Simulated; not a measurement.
# C2SH4, PBE: a self-consistent calculation at fixed positions

Program: an electronic-structure code (development build), plane waves with its own PAW datasets. The system is an isolated atom, molecule or cluster in a periodic box.

## Input

Lengths are in Å, energies in eV and positions fractional. Keys for the starting density, mixing and convergence are left out.

```yaml
crystal:
  lattice:
    - [14.426942, 0.0, 0.0]
    - [0.0, 14.901579, 0.0]
    - [0.0, 0.0, 14.358987]
  atoms:
    - { symbol: C, position: [0.544485649, 0.47455513, 0.490266688] }
    - { symbol: S, position: [0.584266193, 0.40249209, 0.556558938] }
    - { symbol: C, position: [0.479990453, 0.548466162, 0.521192595] }
    - { symbol: H, position: [0.558628766, 0.470995152, 0.417701301] }
    - { symbol: H, position: [0.415733807, 0.521988029, 0.546813709] }
    - { symbol: H, position: [0.47217239, 0.59750791, 0.47202107] }
    - { symbol: H, position: [0.512683582, 0.578611145, 0.582298699] }
kpoints:
  mp_grid: { grid: [1, 1, 1], shift: [0.0, 0.0, 0.0] }
magnetization:
  spin_polarized: false
scf:
  occupations: { method: fixed }
  lower_state_search: "off"
hamiltonian:
  pseudopotentials: { kind: paw }
  xc: pbe
basis:
  ecutwfc: 420
```

## Result

- Free energy: -1466.9095 eV per cell, -209.5585 eV per atom (its zero depends on the PAW datasets)
- Valence electrons: 18
- k-points at the start of the run: 1
- Spin: not polarised

Electrons near each atom are the smooth valence density's integral over a sphere (radii in Å: C 1.06, S 1.32, H 0.66). The spheres may overlap, only waves up to 11 Å⁻¹ are summed, and the values aren't ionic charges.

| Atom | Electrons |
|---|---|
| C 1 | 4.54 |
| S 2 | 5.77 |
| C 3 | 4.75 |
| H 4 | 0.91 |
| H 5 | 0.88 |
| H 6 | 0.97 |
| H 7 | 0.87 |

Long-wave Fourier components of the smooth valence density, as its integral over the cell times exp(-iG·r), in electrons:

| h k l | d, Å | Re | Im |
|---|---|---|---|
| 0 1 0 | 14.902 | -15.9 | -1.92 |
| 1 0 0 | 14.427 | -16.3 | 3.35 |
| 0 0 1 | 14.359 | -16.8 | 2.47 |
| 1 1 0 | 10.365 | 16.6 | -1.37 |
| 1 -1 0 | 10.365 | 12.3 | -4.08 |
| 0 1 1 | 10.340 | 15.6 | -0.34 |
| 0 1 -1 | 10.340 | 14.2 | 3.66 |
| 1 0 1 | 10.177 | 14.6 | -5.15 |
| 1 0 -1 | 10.177 | 15.9 | -0.89 |
| 1 1 1 | 8.404 | -15.6 | 3.53 |
| 1 1 -1 | 8.404 | -15.4 | -0.94 |
| 1 -1 1 | 8.404 | -10.6 | 4.84 |
| 1 -1 -1 | 8.404 | -12.5 | 2.40 |
| 0 2 0 | 7.451 | 10.7 | 2.54 |

This state isn't known to be the ground state.
